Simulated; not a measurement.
# Ag3Er3Ge3, r2SCAN: a self-consistent calculation at fixed positions

Program: an electronic-structure code (development build), plane waves with its own PAW datasets. The cell matches entry 1509304 of the Crystallography Open Database, at 1.026 times its volume per atom.

## Input

Lengths are in Å, energies in eV and positions fractional. Keys for the starting density, mixing and convergence are left out.

```yaml
crystal:
  lattice:
    - [3.561477, 6.168655, 0.0]
    - [-3.561477, 6.168655, 0.0]
    - [0.0, 0.0, 4.207881]
  atoms:
    - { symbol: Ag, position: [0.0, 0.0, 0.0] }
    - { symbol: Ag, position: [0.3333, 0.3334, 0.5] }
    - { symbol: Ag, position: [0.6667, 0.6666, 0.5] }
    - { symbol: Er, position: [0.5856, 0.4144, 0.0] }
    - { symbol: Er, position: [0.4144, 0.0, 0.0] }
    - { symbol: Er, position: [0.0, 0.5856, 0.0] }
    - { symbol: Ge, position: [0.2428, 0.7572, 0.5] }
    - { symbol: Ge, position: [0.7572, 0.0, 0.5] }
    - { symbol: Ge, position: [0.0, 0.2428, 0.5] }
kpoints:
  mp_grid: { grid: [3, 3, 4], shift: [0.0, 0.0, 0.0] }
magnetization:
  spin_polarized: false
scf:
  occupations: { method: fermi_dirac }
  lower_state_search: standard
hamiltonian:
  pseudopotentials: { kind: paw }
  xc: r2scan
basis:
  ecutwfc: 500
```

## Result

- Free energy: -72014.2207 eV per cell, -8001.5801 eV per atom (its zero depends on the PAW datasets)
- Energy extrapolated to zero smearing: -72013.6308 eV per cell
- Valence electrons: 165
- k-points at the start of the run: 19 (the crystal's symmetry wasn't imposed)
- Spin: not polarised

Electrons near each atom are the smooth valence density's integral over a sphere (radii in Å: Ag 1.40, Er 1.40, Ge 1.40). The spheres may overlap, only waves up to 11 Å⁻¹ are summed, and the values aren't ionic charges.

| Atom | Electrons |
|---|---|
| Ag 1 | 18.28 |
| Ag 2 | 18.27 |
| Ag 3 | 18.27 |
| Er 4 | 19.99 |
| Er 5 | 19.99 |
| Er 6 | 19.99 |
| Ge 7 | 12.94 |
| Ge 8 | 12.94 |
| Ge 9 | 12.94 |

Long-wave Fourier components of the smooth valence density, as its integral over the cell times exp(-iG·r), in electrons:

| h k l | d, Å | Re | Im |
|---|---|---|---|
| 0 1 0 | 6.169 | -0.26 | 0.00 |
| 1 0 0 | 6.169 | -0.24 | 0.00 |
| 1 1 0 | 6.169 | -0.24 | 0.00 |
| 0 0 1 | 4.208 | 2.61 | 0.00 |
| 1 -1 0 | 3.562 | 12.8 | -10.3 |
| 1 2 0 | 3.562 | 12.8 | -10.3 |
| 2 1 0 | 3.562 | 12.7 | 10.3 |
| 0 1 1 | 3.476 | 5.03 | 0.00 |
| 0 1 -1 | 3.476 | 5.03 | 0.00 |
| 1 0 1 | 3.476 | 5.02 | 0.00 |
| 1 0 -1 | 3.476 | 5.02 | 0.00 |
| 1 1 1 | 3.476 | 5.02 | 0.00 |
| 1 1 -1 | 3.476 | 5.02 | 0.00 |
| 0 2 0 | 3.084 | 19.0 | 0.00 |

This state isn't known to be the ground state.
